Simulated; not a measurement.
# O6Ga2Sn2, a composed functional: a self-consistent calculation at fixed positions

Program: an electronic-structure code (development build), plane waves with its own PAW datasets. The cell is a known structure type with other elements put in, at an estimated volume, with no exact symmetry. It was generated, and needn't be a real material.

## Input

Lengths are in Å, energies in eV and positions fractional. Keys for the starting density, mixing and convergence are left out.

```yaml
crystal:
  lattice:
    - [1.59947583, 2.85729266, 0.01229703]
    - [-1.68018624, 2.90389109, 0.02884641]
    - [-0.06019431, 0.08639691, 12.07649553]
  atoms:
    - { symbol: O, position: [0.332692, 0.304388, 0.084246] }
    - { symbol: O, position: [0.7137, 0.630619, 0.59761] }
    - { symbol: O, position: [0.360234, 0.377862, 0.409436] }
    - { symbol: O, position: [0.528059, 0.710119, 0.906792] }
    - { symbol: O, position: [0.024293, 0.958811, 0.244592] }
    - { symbol: O, position: [0.975351, 0.028502, 0.748776] }
    - { symbol: Ga, position: [0.277801, 0.336377, 0.27945] }
    - { symbol: Ga, position: [0.648094, 0.638014, 0.749764] }
    - { symbol: Sn, position: [0.053655, 0.971965, 0.02925] }
    - { symbol: Sn, position: [0.931912, 0.998301, 0.515961] }
kpoints:
  mp_grid: { grid: [6, 6, 2], shift: [0.5, 0.0, 0.5] }
magnetization:
  spin_polarized: false
scf:
  occupations: { method: cold, width: 0.0348 }
  lower_state_search: "off"
hamiltonian:
  pseudopotentials: { kind: paw }
  xc:
    exchange: { pbe: { weight: 1.0, kappa: 0.999, mu: 0.1546 } }
    correlation: { pbe: { weight: 1.0, beta: 0.0661 } }
basis:
  ecutwfc: 420
```

## Result

- Free energy: -22819.9883 eV per cell, -2281.9988 eV per atom (its zero depends on the PAW datasets)
- Energy extrapolated to zero smearing: -22819.9879 eV per cell
- Valence electrons: 90
- k-points at the start of the run: 36
- Spin: not polarised

Electrons near each atom are the smooth valence density's integral over a sphere (radii in Å: O 0.95, Ga 1.40, Sn 1.40). The spheres may overlap, only waves up to 11 Å⁻¹ are summed, and the values aren't ionic charges.

| Atom | Electrons |
|---|---|
| O 1 | 5.82 |
| O 2 | 5.83 |
| O 3 | 5.90 |
| O 4 | 5.68 |
| O 5 | 5.74 |
| O 6 | 5.81 |
| Ga 7 | 13.66 |
| Ga 8 | 13.44 |
| Sn 9 | 12.76 |
| Sn 10 | 12.60 |

Long-wave Fourier components of the smooth valence density, as its integral over the cell times exp(-iG·r), in electrons:

| h k l | d, Å | Re | Im |
|---|---|---|---|
| 0 0 1 | 12.075 | -2.12 | -0.34 |
| 0 0 2 | 6.038 | -1.69 | -2.70 |
| 0 0 3 | 4.025 | 4.96 | -3.99 |
| 0 0 4 | 3.019 | 26.2 | -13.8 |
| 0 1 0 | 2.884 | 5.32 | 1.22 |
| 1 1 0 | 2.880 | 9.76 | -0.71 |
| 1 0 0 | 2.815 | 6.02 | -3.07 |
| 0 1 1 | 2.815 | -16.1 | 0.95 |
| 1 1 1 | 2.810 | 24.4 | -2.61 |
| 0 1 -1 | 2.796 | 23.1 | 4.12 |
| 1 1 -1 | 2.792 | -20.6 | -11.0 |
| 1 0 -1 | 2.743 | 22.0 | -2.51 |
| 1 0 1 | 2.741 | -25.4 | -11.6 |
| 0 1 2 | 2.619 | 13.4 | -4.94 |

This state isn't known to be the ground state.
